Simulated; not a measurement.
# SeRe, PBEsol: a self-consistent calculation at fixed positions

Program: an electronic-structure code (development build), plane waves with its own PAW datasets. The cell is a known structure type with other elements put in, at an estimated volume. It was generated, and needn't be a real material.

## Input

Lengths are in Å, energies in eV and positions fractional. Keys for the starting density, mixing and convergence are left out.

```yaml
crystal:
  lattice:
    - [0.0, 2.922497, 2.922497]
    - [2.922497, 0.0, 2.922497]
    - [2.922497, 2.922497, 0.0]
  atoms:
    - { symbol: Se, position: [0.0, 0.0, 0.0] }
    - { symbol: Re, position: [0.25, 0.25, 0.25] }
kpoints:
  mp_grid: { grid: [5, 5, 5], shift: [0.0, 0.0, 0.0] }
magnetization:
  spin_polarized: false
scf:
  occupations: { method: fermi_dirac, width: 0.0607 }
  lower_state_search: "off"
hamiltonian:
  pseudopotentials: { kind: paw }
  xc: pbesol
basis:
  ecutwfc: 420
```

## Result

- Free energy: -16159.0541 eV per cell, -8079.5271 eV per atom (its zero depends on the PAW datasets)
- Energy extrapolated to zero smearing: -16159.0329 eV per cell
- Valence electrons: 31
- k-points at the start of the run: 10
- Spin: not polarised

Electrons near each atom are the smooth valence density's integral over a sphere (radii in Å: Se 1.40, Re 1.40). The spheres may overlap, only waves up to 11 Å⁻¹ are summed, and the values aren't ionic charges.

| Atom | Electrons |
|---|---|
| Se 1 | 15.24 |
| Re 2 | 13.51 |

Long-wave Fourier components of the smooth valence density, as its integral over the cell times exp(-iG·r), in electrons:

| h k l | d, Å | Re | Im |
|---|---|---|---|
| 0 0 1 | 3.375 | 11.6 | -9.16 |
| 0 1 0 | 3.375 | 11.6 | -9.16 |
| 1 0 0 | 3.375 | 11.6 | -9.16 |
| 1 1 1 | 3.375 | 11.6 | 9.16 |
| 0 1 1 | 2.922 | 2.62 | 0.00 |
| 1 0 1 | 2.922 | 2.62 | 0.00 |
| 1 1 0 | 2.922 | 2.62 | 0.00 |
| 0 1 -1 | 2.067 | 12.9 | 0.00 |
| 1 0 -1 | 2.067 | 12.9 | 0.00 |
| 1 1 2 | 2.067 | 12.9 | 0.00 |
| 1 2 1 | 2.067 | 12.9 | 0.00 |
| 1 -1 0 | 2.067 | 12.9 | 0.00 |
| 2 1 1 | 2.067 | 12.9 | 0.00 |
| 0 1 2 | 1.762 | 6.72 | 3.52 |

This state isn't known to be the ground state.
